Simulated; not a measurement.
# Mg2Bi2CaLi2S2Rb2, a composed functional: a self-consistent calculation at fixed positions

Program: an electronic-structure code (development build), plane waves with its own PAW datasets. The cell is a stack of two films. It was generated, and needn't be a real material.

## Input

Lengths are in Å, energies in eV and positions fractional. Keys for the starting density, mixing and convergence are left out.

```yaml
crystal:
  lattice:
    - [4.63386, 0.00506, 0.005816]
    - [-0.008255, -7.574281, -0.024339]
    - [0.011534, 0.029584, 9.256385]
  atoms:
    - { symbol: Mg, position: [0.509565, 0.670767, 0.247481] }
    - { symbol: Mg, position: [0.024444, 0.419936, 0.376216] }
    - { symbol: Bi, position: [0.444818, 0.273334, 0.25248] }
    - { symbol: Bi, position: [0.062565, 0.779904, 0.369282] }
    - { symbol: Ca, position: [0.015625, 0.019151, 0.074742] }
    - { symbol: Li, position: [0.801709, 0.333812, 0.879413] }
    - { symbol: Li, position: [0.378365, 0.355734, 0.62273] }
    - { symbol: S, position: [0.808812, 0.51304, 0.667242] }
    - { symbol: S, position: [0.358259, 0.140797, 0.912688] }
    - { symbol: Rb, position: [0.88407, 0.98035, 0.667627] }
    - { symbol: Rb, position: [0.360586, 0.715325, 0.908899] }
kpoints:
  mp_grid: { grid: [4, 3, 2], shift: [0.5, 0.5, 0.5] }
magnetization:
  spin_polarized: false
scf:
  occupations: { method: fermi_dirac, width: 0.0557 }
  lower_state_search: "off"
hamiltonian:
  pseudopotentials: { kind: paw }
  xc: { exchange: r2scan, correlation: pbe }
basis:
  ecutwfc: 500
```

## Result

- Free energy: -39276.4424 eV per cell, -3570.5857 eV per atom (its zero depends on the PAW datasets)
- Energy extrapolated to zero smearing: -39276.4416 eV per cell
- Valence electrons: 96
- k-points at the start of the run: 12
- Spin: not polarised

Electrons near each atom are the smooth valence density's integral over a sphere (radii in Å: Mg 1.40, Bi 1.40, Ca 1.40, Li 1.40, S 1.32, Rb 1.40). The spheres may overlap, only waves up to 11 Å⁻¹ are summed, and the values aren't ionic charges.

| Atom | Electrons |
|---|---|
| Mg 1 | 9.02 |
| Mg 2 | 9.01 |
| Bi 3 | 13.01 |
| Bi 4 | 13.10 |
| Ca 5 | 8.55 |
| Li 6 | 2.60 |
| Li 7 | 2.54 |
| S 8 | 5.29 |
| S 9 | 5.42 |
| Rb 10 | 7.50 |
| Rb 11 | 7.49 |

Long-wave Fourier components of the smooth valence density, as its integral over the cell times exp(-iG·r), in electrons:

| h k l | d, Å | Re | Im |
|---|---|---|---|
| 0 0 1 | 9.256 | -3.53 | -21.7 |
| 0 1 0 | 7.574 | -2.28 | 2.74 |
| 0 1 -1 | 5.880 | 10.8 | -11.1 |
| 0 1 1 | 5.843 | 12.8 | 2.14 |
| 1 0 0 | 4.634 | 5.59 | -9.17 |
| 0 0 2 | 4.628 | -17.0 | 14.2 |
| 1 0 1 | 4.148 | -22.9 | -1.67 |
| 1 0 -1 | 4.139 | -2.26 | -7.84 |
| 0 1 -2 | 3.961 | 16.3 | 12.2 |
| 1 -1 0 | 3.957 | 8.34 | -8.40 |
| 1 1 0 | 3.949 | 10.2 | 5.85 |
| 0 1 2 | 3.938 | 1.42 | -8.07 |
| 0 2 0 | 3.787 | -10.3 | 3.41 |
| 1 -1 1 | 3.645 | -0.06 | -0.42 |

This state isn't known to be the ground state.
